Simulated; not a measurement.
# S2Sc4, a composed functional: a self-consistent calculation at fixed positions

Program: an electronic-structure code (development build), plane waves with its own PAW datasets. The cell is a known structure type with other elements put in, at an estimated volume. It was generated, and needn't be a real material.

## Input

Lengths are in Å, energies in eV and positions fractional. Keys for the starting density, mixing and convergence are left out.

```yaml
crystal:
  lattice:
    - [5.11058, 0.0, 0.0]
    - [0.0, 5.11058, 0.0]
    - [0.0, 0.0, 5.11058]
  atoms:
    - { symbol: S, position: [0.0, 0.0, 0.0] }
    - { symbol: S, position: [0.5, 0.5, 0.5] }
    - { symbol: Sc, position: [0.25, 0.25, 0.25] }
    - { symbol: Sc, position: [0.25, 0.75, 0.75] }
    - { symbol: Sc, position: [0.75, 0.75, 0.25] }
    - { symbol: Sc, position: [0.75, 0.25, 0.75] }
kpoints:
  mp_grid: { grid: [4, 4, 4], shift: [0.5, 0.5, 0.5] }
magnetization:
  spin_polarized: false
scf:
  occupations: { method: fermi_dirac }
  lower_state_search: "off"
hamiltonian:
  pseudopotentials: { kind: paw }
  xc: { exchange: r2scan, correlation: pbe }
basis:
  ecutwfc: 500
```

## Result

- Free energy: -10376.4616 eV per cell, -1729.4103 eV per atom (its zero depends on the PAW datasets)
- Energy extrapolated to zero smearing: -10376.4273 eV per cell
- Valence electrons: 56
- k-points at the start of the run: 4
- Spin: not polarised

Electrons near each atom are the smooth valence density's integral over a sphere (radii in Å: S 1.32, Sc 1.40). The spheres may overlap, only waves up to 11 Å⁻¹ are summed, and the values aren't ionic charges.

| Atom | Electrons |
|---|---|
| S 1 | 6.02 |
| S 2 | 6.02 |
| Sc 3 | 9.84 |
| Sc 4 | 9.84 |
| Sc 5 | 9.84 |
| Sc 6 | 9.84 |

Long-wave Fourier components of the smooth valence density, as its integral over the cell times exp(-iG·r), in electrons:

| h k l | d, Å | Re | Im |
|---|---|---|---|
| 0 1 1 | 3.614 | 6.96 | 0.00 |
| 0 1 -1 | 3.614 | 6.96 | 0.00 |
| 1 0 1 | 3.614 | 6.96 | 0.00 |
| 1 0 -1 | 3.614 | 6.96 | 0.00 |
| 1 1 0 | 3.614 | 6.96 | 0.00 |
| 1 -1 0 | 3.614 | 6.96 | 0.00 |
| 1 1 1 | 2.951 | 0.00 | 24.9 |
| 1 1 -1 | 2.951 | 0.00 | -24.9 |
| 1 -1 1 | 2.951 | 0.00 | -24.9 |
| 1 -1 -1 | 2.951 | 0.00 | 24.9 |
| 0 0 2 | 2.555 | -17.5 | 0.00 |
| 0 2 0 | 2.555 | -17.5 | 0.00 |
| 2 0 0 | 2.555 | -17.5 | 0.00 |
| 1 1 2 | 2.086 | 1.85 | 0.00 |

This state isn't known to be the ground state.
